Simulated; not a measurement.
# SrP2O8Zr, PBE: a self-consistent calculation at fixed positions

Program: an electronic-structure code (development build), plane waves with its own PAW datasets. The cell is a known structure type with other elements put in, at an estimated volume. It was generated, and needn't be a real material.

## Input

Lengths are in Å, energies in eV and positions fractional. Keys for the starting density, mixing and convergence are left out.

```yaml
crystal:
  lattice:
    - [5.233882, 0.0, 0.0]
    - [-2.616941, 4.532675, 0.0]
    - [0.0, 0.0, 7.845553]
  atoms:
    - { symbol: Sr, position: [0.0, 0.0, 0.0] }
    - { symbol: P, position: [0.3333, 0.6667, 0.732] }
    - { symbol: P, position: [0.6667, 0.3333, 0.268] }
    - { symbol: O, position: [0.3333, 0.6667, 0.9298] }
    - { symbol: O, position: [0.6667, 0.3333, 0.0702] }
    - { symbol: Zr, position: [0.0, 0.0, 0.5] }
    - { symbol: O, position: [0.1745, 0.349, 0.6655] }
    - { symbol: O, position: [0.651, 0.8255, 0.6655] }
    - { symbol: O, position: [0.1745, 0.8255, 0.6655] }
    - { symbol: O, position: [0.349, 0.1745, 0.3345] }
    - { symbol: O, position: [0.8255, 0.651, 0.3345] }
    - { symbol: O, position: [0.8255, 0.1745, 0.3345] }
kpoints:
  mp_grid: { grid: [4, 4, 3], shift: [0.0, 0.0, 0.0] }
magnetization:
  spin_polarized: false
scf:
  occupations: { method: fermi_dirac, width: 0.0137 }
  lower_state_search: "off"
hamiltonian:
  pseudopotentials: { kind: paw }
  xc: pbe
basis:
  ecutwfc: 420
```

## Result

- Free energy: -13792.2194 eV per cell, -1149.3516 eV per atom (its zero depends on the PAW datasets)
- Energy extrapolated to zero smearing: -13792.2194 eV per cell
- Valence electrons: 80
- k-points at the start of the run: 17
- Spin: not polarised

Electrons near each atom are the smooth valence density's integral over a sphere (radii in Å: Sr 1.40, P 1.39, O 0.95, Zr 1.40). The spheres may overlap, only waves up to 11 Å⁻¹ are summed, and the values aren't ionic charges.

| Atom | Electrons |
|---|---|
| Sr 1 | 7.83 |
| P 2 | 9.80 |
| P 3 | 9.80 |
| O 4 | 5.82 |
| O 5 | 5.82 |
| Zr 6 | 10.48 |
| O 7 | 5.96 |
| O 8 | 5.96 |
| O 9 | 5.96 |
| O 10 | 5.96 |
| O 11 | 5.96 |
| O 12 | 5.96 |

Long-wave Fourier components of the smooth valence density, as the integral over the cell of the density times exp(-iG·r), in electrons:

| h k l | d, Å | Re | Im |
|---|---|---|---|
| 0 0 1 | 7.846 | -9.90 | 0.00 |
| 0 1 0 | 4.533 | 10.0 | 0.00 |
| 1 0 0 | 4.533 | 10.0 | 0.00 |
| 1 -1 0 | 4.533 | 10.0 | 0.00 |
| 0 1 1 | 3.925 | -24.2 | 0.00 |
| 0 1 -1 | 3.925 | 8.83 | 0.00 |
| 1 0 1 | 3.925 | 8.83 | 0.00 |
| 1 0 -1 | 3.925 | -24.2 | 0.00 |
| 1 -1 1 | 3.925 | -24.2 | 0.00 |
| 1 -1 -1 | 3.925 | 8.82 | 0.00 |
| 0 0 2 | 3.923 | 0.28 | 0.00 |
| 0 1 2 | 2.966 | 9.42 | 0.00 |
| 0 1 -2 | 2.966 | 5.29 | 0.00 |
| 1 0 2 | 2.966 | 5.29 | 0.00 |

This state isn't known to be the ground state.
